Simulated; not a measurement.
# Ca2Ti2Si2O10, r2SCAN +U: a self-consistent calculation at fixed positions

Program: an electronic-structure code (development build), plane waves with its own PAW datasets. The cell matches entry 9000923 of the Crystallography Open Database, at 1.002 times its volume per atom.

## Input

Lengths are in Å, energies in eV and positions fractional. Keys for the starting density, mixing and convergence are left out.

```yaml
crystal:
  lattice:
    - [-7.05583429, 0.0, 0.0]
    - [-1.32570619, -4.34409202, 2.9916237]
    - [-1.32570619, 4.34409202, 2.9916237]
  atoms:
    - { symbol: Ca, position: [0.75, 0.8328, 0.1672] }
    - { symbol: Ca, position: [0.25, 0.1672, 0.8328] }
    - { symbol: Ti, position: [0.5, 0.5, 0.5] }
    - { symbol: Ti, position: [0.0, 0.5, 0.5] }
    - { symbol: Si, position: [0.25, 0.8169, 0.1831] }
    - { symbol: Si, position: [0.75, 0.1831, 0.8169] }
    - { symbol: O, position: [0.25, 0.4286, 0.5714] }
    - { symbol: O, position: [0.75, 0.5714, 0.4286] }
    - { symbol: O, position: [0.0902, 0.1191, 0.2519] }
    - { symbol: O, position: [0.4098, 0.7481, 0.8809] }
    - { symbol: O, position: [0.9098, 0.8809, 0.7481] }
    - { symbol: O, position: [0.5902, 0.2519, 0.1191] }
    - { symbol: O, position: [0.6182, 0.1867, 0.6081] }
    - { symbol: O, position: [0.8818, 0.3919, 0.8133] }
    - { symbol: O, position: [0.3818, 0.8133, 0.3919] }
    - { symbol: O, position: [0.1182, 0.6081, 0.1867] }
kpoints:
  mp_grid: { grid: [3, 4, 4], shift: [0.0, 0.5, 0.5] }
magnetization:
  spin_polarized: false
scf:
  occupations: { method: fermi_dirac, width: 0.0219 }
  lower_state_search: "off"
hamiltonian:
  pseudopotentials: { kind: paw }
  xc: r2scan
  hubbard:
    projectors: all-electron-ortho-atomic
    sites: [{ species: Ti, l: d, u_eff: 4.86 }]
basis:
  ecutwfc: 500
```

## Result

- Free energy: -15635.4648 eV per cell, -977.2166 eV per atom (its zero depends on the PAW datasets)
- Energy extrapolated to zero smearing: -15635.4648 eV per cell
- Valence electrons: 112
- k-points at the start of the run: 16
- Spin: not polarised

Electrons near each atom are the smooth valence density's integral over a sphere (radii in Å: Ca 1.40, Ti 1.40, Si 1.40, O 0.95). The spheres may overlap, only waves up to 11 Å⁻¹ are summed, and the values aren't ionic charges.

| Atom | Electrons |
|---|---|
| Ca 1 | 8.52 |
| Ca 2 | 8.52 |
| Ti 3 | 11.87 |
| Ti 4 | 11.87 |
| Si 5 | 7.18 |
| Si 6 | 7.18 |
| O 7 | 5.86 |
| O 8 | 5.86 |
| O 9 | 5.91 |
| O 10 | 5.91 |
| O 11 | 5.91 |
| O 12 | 5.91 |
| O 13 | 5.91 |
| O 14 | 5.91 |
| O 15 | 5.91 |
| O 16 | 5.91 |

Eigenvalues of the Hubbard occupation matrices (for one spin):

- Ti 3 3d: 0.11 0.14 0.16 0.26 0.31
- Ti 4 3d: 0.11 0.14 0.16 0.26 0.31

Long-wave Fourier components of the smooth valence density, as its integral over the cell times exp(-iG·r), in electrons:

| h k l | d, Å | Re | Im |
|---|---|---|---|
| 0 0 1 | 4.928 | -15.6 | 0.00 |
| 0 1 0 | 4.928 | -15.6 | 0.00 |
| 1 0 1 | 4.755 | 3.08 | 0.00 |
| 1 1 0 | 4.755 | -3.08 | 0.00 |
| 0 1 -1 | 4.344 | 10.2 | 0.00 |
| 1 1 -1 | 3.603 | 0.49 | 0.00 |
| 1 -1 1 | 3.603 | -0.49 | 0.00 |
| 1 0 -1 | 3.406 | 1.47 | 0.00 |
| 1 -1 0 | 3.406 | -1.47 | 0.00 |
| 2 0 1 | 3.239 | -27.7 | 0.00 |
| 2 1 0 | 3.239 | -27.7 | 0.00 |
| 2 0 0 | 3.225 | 0.67 | 0.00 |
| 0 1 1 | 2.992 | 28.6 | 0.00 |
| 2 1 1 | 2.841 | -7.22 | 0.00 |

This state isn't known to be the ground state.
